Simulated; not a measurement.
# Co4Rh4As3, r2SCAN: a self-consistent calculation at fixed positions

Program: an electronic-structure code (development build), plane waves with its own PAW datasets. The cell is a crystal's, with a point defect. It was generated, and needn't be a real material.

## Input

Lengths are in Å, energies in eV and positions fractional. Keys for the starting density, mixing and convergence are left out.

```yaml
crystal:
  lattice:
    - [5.822189, 0.029359, 0.049836]
    - [0.018584, 3.716253, -0.040173]
    - [0.059192, -0.07538, 6.952739]
  atoms:
    - { symbol: Co, position: [0.860133, 0.251009, 0.062892] }
    - { symbol: Co, position: [0.642577, 0.747568, 0.566977] }
    - { symbol: Co, position: [0.354953, 0.255066, 0.434341] }
    - { symbol: Co, position: [0.143937, 0.762732, 0.939499] }
    - { symbol: Rh, position: [0.963303, 0.286208, 0.689971] }
    - { symbol: Rh, position: [0.541907, 0.746492, 0.175798] }
    - { symbol: Rh, position: [0.451002, 0.279102, 0.818566] }
    - { symbol: Rh, position: [0.035658, 0.755509, 0.333474] }
    - { symbol: As, position: [0.253251, 0.20688, 0.129163] }
    - { symbol: As, position: [0.243951, 0.731676, 0.627128] }
    - { symbol: As, position: [0.75163, 0.26479, 0.38974] }
kpoints:
  mp_grid: { grid: [3, 5, 3], shift: [0.0, 0.5, 0.0] }
magnetization:
  spin_polarized: false
scf:
  occupations: { method: fermi_dirac, width: 0.052 }
  lower_state_search: "off"
hamiltonian:
  pseudopotentials: { kind: paw }
  xc: r2scan
basis:
  ecutwfc: 500
```

## Result

- Free energy: -60779.6575 eV per cell, -5525.4234 eV per atom (its zero depends on the PAW datasets)
- Energy extrapolated to zero smearing: -60779.5951 eV per cell
- Valence electrons: 181
- k-points at the start of the run: 23
- Spin: not polarised

Electrons near each atom are the smooth valence density's integral over a sphere (radii in Å: Co 1.39, Rh 1.40, As 1.40). The spheres may overlap, only waves up to 11 Å⁻¹ are summed, and the values aren't ionic charges.

| Atom | Electrons |
|---|---|
| Co 1 | 16.74 |
| Co 2 | 16.99 |
| Co 3 | 17.29 |
| Co 4 | 17.10 |
| Rh 5 | 16.36 |
| Rh 6 | 16.27 |
| Rh 7 | 16.26 |
| Rh 8 | 16.50 |
| As 9 | 14.87 |
| As 10 | 14.88 |
| As 11 | 14.77 |

Long-wave Fourier components of the smooth valence density, as its integral over the cell times exp(-iG·r), in electrons:

| h k l | d, Å | Re | Im |
|---|---|---|---|
| 0 0 1 | 6.951 | -10.3 | -7.70 |
| 1 0 0 | 5.821 | 1.08 | -14.1 |
| 1 0 1 | 4.501 | 18.6 | -8.30 |
| 1 0 -1 | 4.426 | 1.91 | -9.96 |
| 0 1 0 | 3.716 | -3.90 | -10.3 |
| 0 0 2 | 3.475 | 9.07 | -9.77 |
| 0 1 -1 | 3.307 | 6.26 | -1.03 |
| 0 1 1 | 3.247 | 3.29 | -13.5 |
| 1 1 0 | 3.147 | 9.99 | -3.38 |
| 1 -1 0 | 3.117 | -8.01 | -3.37 |
| 1 0 2 | 3.007 | 7.85 | 4.13 |
| 1 0 -2 | 2.962 | -6.17 | -0.24 |
| 2 0 0 | 2.911 | -4.12 | 0.87 |
| 1 1 -1 | 2.877 | 14.7 | -10.8 |

This state isn't known to be the ground state.
